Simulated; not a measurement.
# TbHg, r2SCAN: a self-consistent calculation at fixed positions

Program: an electronic-structure code (development build), plane waves with its own PAW datasets. The cell is strained, with displaced atoms. It was generated, and needn't be a real material.

## Input

Lengths are in Å, energies in eV and positions fractional. Keys for the starting density, mixing and convergence are left out.

```yaml
crystal:
  lattice:
    - [3.799691, 0.003237, 0.083743]
    - [0.003237, 3.695242, 0.048567]
    - [0.083743, 0.048567, 3.833198]
  atoms:
    - { symbol: Tb, position: [0.478295, 0.485362, 0.503217], spin: 6.0 }
    - { symbol: Hg, position: [0.952215, 0.990808, 0.052143] }
kpoints:
  mp_grid: { grid: [5, 5, 5], shift: [0.5, 0.0, 0.5] }
magnetization:
  spin_polarized: true
scf:
  occupations: { method: fermi_dirac }
hamiltonian:
  pseudopotentials: { kind: paw }
  xc: r2scan
basis:
  ecutwfc: 500
```

## Result

- Free energy: -23785.8446 eV per cell, -11892.9223 eV per atom (its zero depends on the PAW datasets)
- Energy extrapolated to zero smearing: -23785.7991 eV per cell
- Valence electrons: 39
- k-points at the start of the run: 63
- Spin: collinear
- Total spin moment of the cell: about 6.1 μB

Electrons near each atom are the smooth valence density's integral over a sphere (radii in Å: Tb 1.40, Hg 1.40). The spheres may overlap, only waves up to 11 Å⁻¹ are summed, and the values aren't ionic charges. The spin moments are the program's own, from other spheres that don't overlap.

| Atom | Electrons | Spin moment, μB |
|---|---|---|
| Tb 1 | 16.64 | 5.95 |
| Hg 2 | 18.69 | 0.00 |

Long-wave Fourier components of the smooth valence density, as its integral over the cell times exp(-iG·r), in electrons:

| h k l | d, Å | Re | Im |
|---|---|---|---|
| 0 0 1 | 3.829 | 0.59 | -4.53 |
| 1 0 0 | 3.797 | 0.84 | 2.57 |
| 0 1 0 | 3.694 | 1.41 | -0.37 |
| 1 0 1 | 2.757 | 22.2 | 0.92 |
| 0 1 1 | 2.694 | 21.4 | -2.27 |
| 1 1 0 | 2.649 | 20.5 | 6.24 |
| 1 -1 0 | 2.647 | 21.1 | 3.13 |
| 1 0 -1 | 2.639 | 19.1 | 8.11 |
| 0 1 -1 | 2.625 | 20.4 | 5.29 |
| 1 1 1 | 2.230 | 0.35 | -1.55 |
| 1 -1 1 | 2.190 | 0.10 | -0.96 |
| 1 -1 -1 | 2.165 | -1.26 | 4.11 |
| 1 1 -1 | 2.130 | -1.59 | 3.28 |
| 0 0 2 | 1.915 | 12.9 | -4.68 |

This state isn't known to be the ground state. An open f shell has many self-consistent states, and a run often ends in a higher one.
